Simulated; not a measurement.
# ZrGe2Ni2, ωPBEh: a self-consistent calculation at fixed positions

Program: an electronic-structure code (development build), plane waves with its own PAW datasets. The cell is a known structure type with other elements put in, then strained and with its atoms displaced. It was generated, and needn't be a real material.

## Input

Lengths are in Å, energies in eV and positions fractional. Keys for the starting density, mixing and convergence are left out.

```yaml
crystal:
  lattice:
    - [-0.02731, 3.768267, 0.039552]
    - [3.743882, -0.02731, -0.08638]
    - [1.969774, 1.81943, -4.896883]
  atoms:
    - { symbol: Zr, position: [0.983866, 0.007306, 0.989983] }
    - { symbol: Ge, position: [0.381275, 0.349474, 0.229239] }
    - { symbol: Ge, position: [0.637885, 0.624141, 0.752975] }
    - { symbol: Ni, position: [0.769058, 0.288086, 0.490249], spin: 2.0 }
    - { symbol: Ni, position: [0.271713, 0.778709, 0.473368], spin: 2.0 }
kpoints:
  mp_grid: { grid: [3, 3, 2], shift: [0, 0, 0] }
magnetization:
  spin_polarized: true
scf:
  occupations: { method: fermi_dirac }
hamiltonian:
  pseudopotentials: { kind: paw }
  xc: wpbeh
basis:
  ecutwfc: 420
```

## Result

The hybrid ran on the mesh above. Its free energy and density were then corrected to a 5×5×4 mesh, by adding the change that a PBE run showed between the two meshes.

- Free energy: -24455.0556 eV per cell, -4891.0111 eV per atom (its zero depends on the PAW datasets)
- Valence electrons: 76
- k-points at the start of the run: 10
- Spin: collinear, with every site's spin moment under 0.01 μB

Electrons near each atom are the smooth valence density's integral over a sphere (radii in Å: Zr 1.40, Ge 1.40, Ni 1.38). The spheres may overlap, only waves up to 11 Å⁻¹ are summed, and the values aren't ionic charges.

| Atom | Electrons |
|---|---|
| Zr 1 | 9.97 |
| Ge 2 | 13.90 |
| Ge 3 | 13.67 |
| Ni 4 | 18.27 |
| Ni 5 | 18.44 |

Long-wave Fourier components of the smooth valence density, as its integral over the cell times exp(-iG·r), in electrons:

| h k l | d, Å | Re | Im |
|---|---|---|---|
| 0 0 1 | 4.869 | -21.4 | -3.02 |
| 0 1 1 | 3.547 | -7.48 | -2.48 |
| 1 0 0 | 3.538 | -7.90 | 1.64 |
| 1 0 1 | 3.490 | -10.7 | 1.24 |
| 0 1 0 | 3.440 | -7.55 | -1.26 |
| 1 -1 0 | 2.673 | -2.93 | -3.96 |
| 1 1 1 | 2.636 | -2.47 | 7.69 |
| 0 1 2 | 2.509 | 10.2 | 2.08 |
| 1 0 -1 | 2.484 | 17.5 | -1.51 |
| 1 0 2 | 2.434 | 16.4 | 1.74 |
| 0 0 2 | 2.434 | 11.3 | 4.19 |
| 0 1 -1 | 2.398 | 15.6 | 0.07 |
| 1 -1 -1 | 2.391 | 30.4 | -0.84 |
| 1 1 2 | 2.336 | 31.3 | -1.32 |

This state isn't known to be the ground state.
